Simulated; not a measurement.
# SrGaHSi, PBE: a self-consistent calculation at fixed positions

Program: an electronic-structure code (development build), plane waves with its own PAW datasets. The cell is disordered. It was generated, and needn't be a real material.

## Input

Lengths are in Å, energies in eV and positions fractional. Keys for the starting density, mixing and convergence are left out.

```yaml
crystal:
  lattice:
    - [3.999703, -0.02088, -0.218014]
    - [0.72361, 4.648258, -0.189625]
    - [-0.219702, -0.283261, 4.700819]
  atoms:
    - { symbol: Sr, position: [0.511169, 0.416065, 0.83272] }
    - { symbol: Ga, position: [0.013354, 0.453736, 0.324795] }
    - { symbol: H, position: [0.479145, 0.652405, 0.357732] }
    - { symbol: Si, position: [0.061321, 0.966356, 0.552393] }
kpoints:
  mp_grid: { grid: [5, 4, 4], shift: [0.0, 0.0, 0.0] }
magnetization:
  spin_polarized: false
scf:
  occupations: { method: fermi_dirac }
  lower_state_search: "off"
hamiltonian:
  pseudopotentials: { kind: paw }
  xc: pbe
basis:
  ecutwfc: 420
```

## Result

- Free energy: -7977.7827 eV per cell, -1994.4457 eV per atom (its zero depends on the PAW datasets)
- Energy extrapolated to zero smearing: -7977.7403 eV per cell
- Valence electrons: 28
- k-points at the start of the run: 42
- Spin: not polarised

Electrons near each atom are the smooth valence density's integral over a sphere (radii in Å: Sr 1.40, Ga 1.40, H 0.66, Si 1.40). The spheres may overlap, only waves up to 11 Å⁻¹ are summed, and the values aren't ionic charges.

| Atom | Electrons |
|---|---|
| Sr 1 | 8.13 |
| Ga 2 | 12.01 |
| H 3 | 0.57 |
| Si 4 | 3.03 |

Long-wave Fourier components of the smooth valence density, as its integral over the cell times exp(-iG·r), in electrons:

| h k l | d, Å | Re | Im |
|---|---|---|---|
| 0 0 1 | 4.670 | -4.34 | -3.69 |
| 0 1 0 | 4.634 | -14.5 | -5.40 |
| 1 0 0 | 3.945 | 5.26 | -1.27 |
| 0 1 -1 | 3.454 | 0.54 | -5.86 |
| 1 1 0 | 3.239 | -3.02 | -0.51 |
| 1 0 -1 | 3.150 | -6.28 | 12.5 |
| 0 1 1 | 3.146 | 1.20 | 4.41 |
| 1 0 1 | 2.894 | -7.31 | -10.1 |
| 1 1 -1 | 2.848 | 8.36 | -8.84 |
| 1 -1 0 | 2.814 | -3.62 | 0.92 |
| 1 1 1 | 2.507 | 1.39 | 11.6 |
| 1 -1 -1 | 2.416 | -0.42 | -11.3 |
| 1 -1 1 | 2.405 | 8.99 | 6.48 |
| 0 0 2 | 2.335 | -6.08 | 9.22 |

This state isn't known to be the ground state.
